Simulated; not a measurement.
# PLiS4ZnSe, a composed functional +U: a self-consistent calculation at fixed positions

Program: an electronic-structure code (development build), plane waves with its own PAW datasets. The cell is a crystal's, with a point defect. It was generated, and needn't be a real material.

## Input

Lengths are in Å, energies in eV and positions fractional. Keys for the starting density, mixing and convergence are left out.

```yaml
crystal:
  lattice:
    - [0.141048, 6.092293, -0.061798]
    - [6.11737, 0.141048, 0.030185]
    - [3.105763, 3.164672, -4.89223]
  atoms:
    - { symbol: P, position: [0.754234, 0.24502, 0.509546] }
    - { symbol: Li, position: [0.48635, 0.501374, 0.006013] }
    - { symbol: S, position: [0.397829, 0.924386, 0.753315] }
    - { symbol: S, position: [0.077624, 0.139176, 0.286543] }
    - { symbol: S, position: [0.859393, 0.350796, 0.712255] }
    - { symbol: S, position: [0.677034, 0.606241, 0.255018] }
    - { symbol: Zn, position: [0.958895, 0.994351, 0.035307] }
    - { symbol: Se, position: [0.259074, 0.757977, 0.366941] }
kpoints:
  mp_grid: { grid: [4, 4, 4], shift: [0.5, 0.0, 0.0] }
magnetization:
  spin_polarized: false
scf:
  occupations: { method: fermi_dirac, width: 0.0833 }
  lower_state_search: "off"
hamiltonian:
  pseudopotentials: { kind: paw }
  xc: { exchange: { b88: 0.34, rpbe: 0.66 }, correlation: pbesol }
  hubbard:
    projectors: all-electron-ortho-atomic
    sites: [{ species: P, l: p, u_eff: 7.84 }]
basis:
  ecutwfc: 420
```

## Result

- Free energy: -13410.4167 eV per cell, -1676.3021 eV per atom (its zero depends on the PAW datasets)
- Energy extrapolated to zero smearing: -13410.3850 eV per cell
- Valence electrons: 60
- k-points at the start of the run: 32
- Spin: not polarised

Electrons near each atom are the smooth valence density's integral over a sphere (radii in Å: P 1.39, Li 1.40, S 1.32, Zn 1.40, Se 1.40). The spheres may overlap, only waves up to 11 Å⁻¹ are summed, and the values aren't ionic charges.

| Atom | Electrons |
|---|---|
| P 1 | 5.01 |
| Li 2 | 2.53 |
| S 3 | 5.27 |
| S 4 | 5.45 |
| S 5 | 5.41 |
| S 6 | 5.35 |
| Zn 7 | 11.10 |
| Se 8 | 14.86 |

Eigenvalues of the Hubbard occupation matrices (for one spin):

- P 1 3p: 0.43 0.45 0.57

Long-wave Fourier components of the smooth valence density, as its integral over the cell times exp(-iG·r), in electrons:

| h k l | d, Å | Re | Im |
|---|---|---|---|
| 1 0 1 | 5.211 | -2.25 | 3.42 |
| 0 1 0 | 5.203 | 9.56 | 8.64 |
| 0 1 1 | 5.155 | 18.7 | -4.37 |
| 1 0 0 | 5.117 | 8.10 | -5.32 |
| 0 0 1 | 4.875 | -2.21 | -12.1 |
| 1 1 1 | 4.416 | -1.50 | -6.64 |
| 1 -1 0 | 4.216 | -4.85 | 1.96 |
| 1 1 2 | 3.285 | 13.5 | 20.4 |
| 1 1 0 | 3.261 | 22.9 | -10.0 |
| 1 -1 1 | 3.223 | 20.2 | -3.00 |
| 1 -1 -1 | 3.156 | 18.6 | 5.96 |
| 0 2 1 | 3.056 | 10.5 | 6.81 |
| 2 0 1 | 3.043 | 10.3 | 10.2 |
| 1 0 2 | 2.892 | 17.8 | -0.96 |

This state isn't known to be the ground state.
